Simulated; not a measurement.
# Dy2Pb2Cd2Se6, PBE: a self-consistent calculation at fixed positions

Program: an electronic-structure code (development build), plane waves with its own PAW datasets. The cell is a known structure type with other elements put in, then strained and with its atoms displaced. It was generated, and needn't be a real material.

## Input

Lengths are in Å, energies in eV and positions fractional. Keys for the starting density, mixing and convergence are left out.

```yaml
crystal:
  lattice:
    - [4.106768, -0.013723, -0.00073]
    - [2.078985, -7.509625, -0.144792]
    - [0.001908, -0.202263, -11.452184]
  atoms:
    - { symbol: Dy, position: [0.001832, 0.99724, 0.996365] }
    - { symbol: Dy, position: [0.969532, 0.987377, 0.495633] }
    - { symbol: Pb, position: [0.714264, 0.540033, 0.732918] }
    - { symbol: Pb, position: [0.236416, 0.483441, 0.251426] }
    - { symbol: Cd, position: [0.40982, 0.083814, 0.748275] }
    - { symbol: Cd, position: [0.541086, 0.91291, 0.257058] }
    - { symbol: Se, position: [0.413045, 0.231424, 0.952328] }
    - { symbol: Se, position: [0.60598, 0.745363, 0.457587] }
    - { symbol: Se, position: [0.612937, 0.76408, 0.038734] }
    - { symbol: Se, position: [0.409917, 0.229036, 0.533448] }
    - { symbol: Se, position: [0.081143, 0.872799, 0.742711] }
    - { symbol: Se, position: [0.950445, 0.109529, 0.254859] }
kpoints:
  mp_grid: { grid: [5, 3, 2], shift: [0.5, 0.5, 0.5] }
magnetization:
  spin_polarized: false
scf:
  occupations: { method: fermi_dirac }
  lower_state_search: "off"
hamiltonian:
  pseudopotentials: { kind: paw }
  xc: pbe
basis:
  ecutwfc: 420
```

## Result

- Free energy: -94348.7295 eV per cell, -7862.3941 eV per atom (its zero depends on the PAW datasets)
- Energy extrapolated to zero smearing: -94347.9065 eV per cell
- Valence electrons: 204
- k-points at the start of the run: 15
- Spin: not polarised

Electrons near each atom are the smooth valence density's integral over a sphere (radii in Å: Dy 1.40, Pb 1.40, Cd 1.40, Se 1.40). The spheres may overlap, only waves up to 11 Å⁻¹ are summed, and the values aren't ionic charges.

| Atom | Electrons |
|---|---|
| Dy 1 | 18.00 |
| Dy 2 | 18.00 |
| Pb 3 | 11.73 |
| Pb 4 | 11.72 |
| Cd 5 | 18.86 |
| Cd 6 | 18.89 |
| Se 7 | 15.07 |
| Se 8 | 15.06 |
| Se 9 | 15.05 |
| Se 10 | 15.06 |
| Se 11 | 15.14 |
| Se 12 | 15.14 |

Long-wave Fourier components of the smooth valence density, as its integral over the cell times exp(-iG·r), in electrons:

| h k l | d, Å | Re | Im |
|---|---|---|---|
| 0 0 1 | 11.446 | -4.04 | -0.17 |
| 0 1 0 | 7.499 | 70.5 | 5.23 |
| 0 1 1 | 6.381 | 10.4 | -1.45 |
| 0 1 -1 | 6.169 | -8.17 | -1.61 |
| 0 0 2 | 5.723 | -1.73 | 3.07 |
| 0 1 2 | 4.633 | 9.73 | 2.63 |
| 0 1 -2 | 4.471 | 4.50 | -4.61 |
| 1 1 0 | 3.968 | -12.0 | -1.55 |
| 1 0 0 | 3.954 | -18.0 | -1.48 |
| 0 0 3 | 3.815 | 6.82 | 0.09 |
| 1 1 1 | 3.760 | -4.21 | -0.23 |
| 0 2 0 | 3.749 | 13.6 | -3.78 |
| 1 0 -1 | 3.748 | -10.9 | -0.49 |
| 1 1 -1 | 3.737 | 3.16 | -2.75 |

This state isn't known to be the ground state.
